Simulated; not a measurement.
# Cu3NbS4, r2SCAN: a self-consistent calculation at fixed positions

Program: an electronic-structure code (development build), plane waves with its own PAW datasets. The cell matches entry 2206580 of the Crystallography Open Database, at 1.012 times its volume per atom.

## Input

Lengths are in Å, energies in eV and positions fractional. Keys for the starting density, mixing and convergence are left out.

```yaml
crystal:
  lattice:
    - [5.52171867, 0.0, 0.0]
    - [0.0, 5.52171867, 0.0]
    - [0.0, 0.0, 5.52171867]
  atoms:
    - { symbol: Cu, position: [0.5, 0.0, 0.0] }
    - { symbol: Cu, position: [0.0, 0.5, 0.0] }
    - { symbol: Cu, position: [0.0, 0.0, 0.5] }
    - { symbol: Nb, position: [0.0, 0.0, 0.0] }
    - { symbol: S, position: [0.2426, 0.2426, 0.2426] }
    - { symbol: S, position: [0.2426, 0.7574, 0.7574] }
    - { symbol: S, position: [0.7574, 0.7574, 0.2426] }
    - { symbol: S, position: [0.7574, 0.2426, 0.7574] }
kpoints:
  mp_grid: { grid: [3, 3, 3], shift: [0.5, 0.5, 0.5] }
magnetization:
  spin_polarized: true
scf:
  occupations: { method: fermi_dirac }
hamiltonian:
  pseudopotentials: { kind: paw }
  xc: r2scan
basis:
  ecutwfc: 500
```

## Result

- Free energy: -28086.3119 eV per cell, -3510.7890 eV per atom (its zero depends on the PAW datasets)
- Energy extrapolated to zero smearing: -28086.3118 eV per cell
- Valence electrons: 94
- k-points at the start of the run: 4
- Spin: collinear, with every site's spin moment under 0.01 μB

Electrons near each atom are the smooth valence density's integral over a sphere (radii in Å: Cu 1.40, Nb 1.40, S 1.32). The spheres may overlap, only waves up to 11 Å⁻¹ are summed, and the values aren't ionic charges.

| Atom | Electrons |
|---|---|
| Cu 1 | 18.70 |
| Cu 2 | 18.70 |
| Cu 3 | 18.70 |
| Nb 4 | 11.74 |
| S 5 | 5.46 |
| S 6 | 5.46 |
| S 7 | 5.46 |
| S 8 | 5.46 |

Long-wave Fourier components of the smooth valence density, as its integral over the cell times exp(-iG·r), in electrons:

| h k l | d, Å | Re | Im |
|---|---|---|---|
| 0 0 1 | 5.522 | 28.6 | 0.00 |
| 0 1 0 | 5.522 | 28.6 | 0.00 |
| 1 0 0 | 5.522 | 28.6 | 0.00 |
| 0 1 1 | 3.904 | -7.44 | 0.00 |
| 0 1 -1 | 3.904 | -7.44 | 0.00 |
| 1 0 1 | 3.904 | -7.44 | 0.00 |
| 1 0 -1 | 3.904 | -7.44 | 0.00 |
| 1 1 0 | 3.904 | -7.44 | 0.00 |
| 1 -1 0 | 3.904 | -7.44 | 0.00 |
| 1 1 1 | 3.188 | -37.6 | 11.5 |
| 1 1 -1 | 3.188 | -37.6 | -11.5 |
| 1 -1 1 | 3.188 | -37.6 | -11.5 |
| 1 -1 -1 | 3.188 | -37.6 | 11.5 |
| 0 0 2 | 2.761 | 39.4 | 0.00 |

This state isn't known to be the ground state.
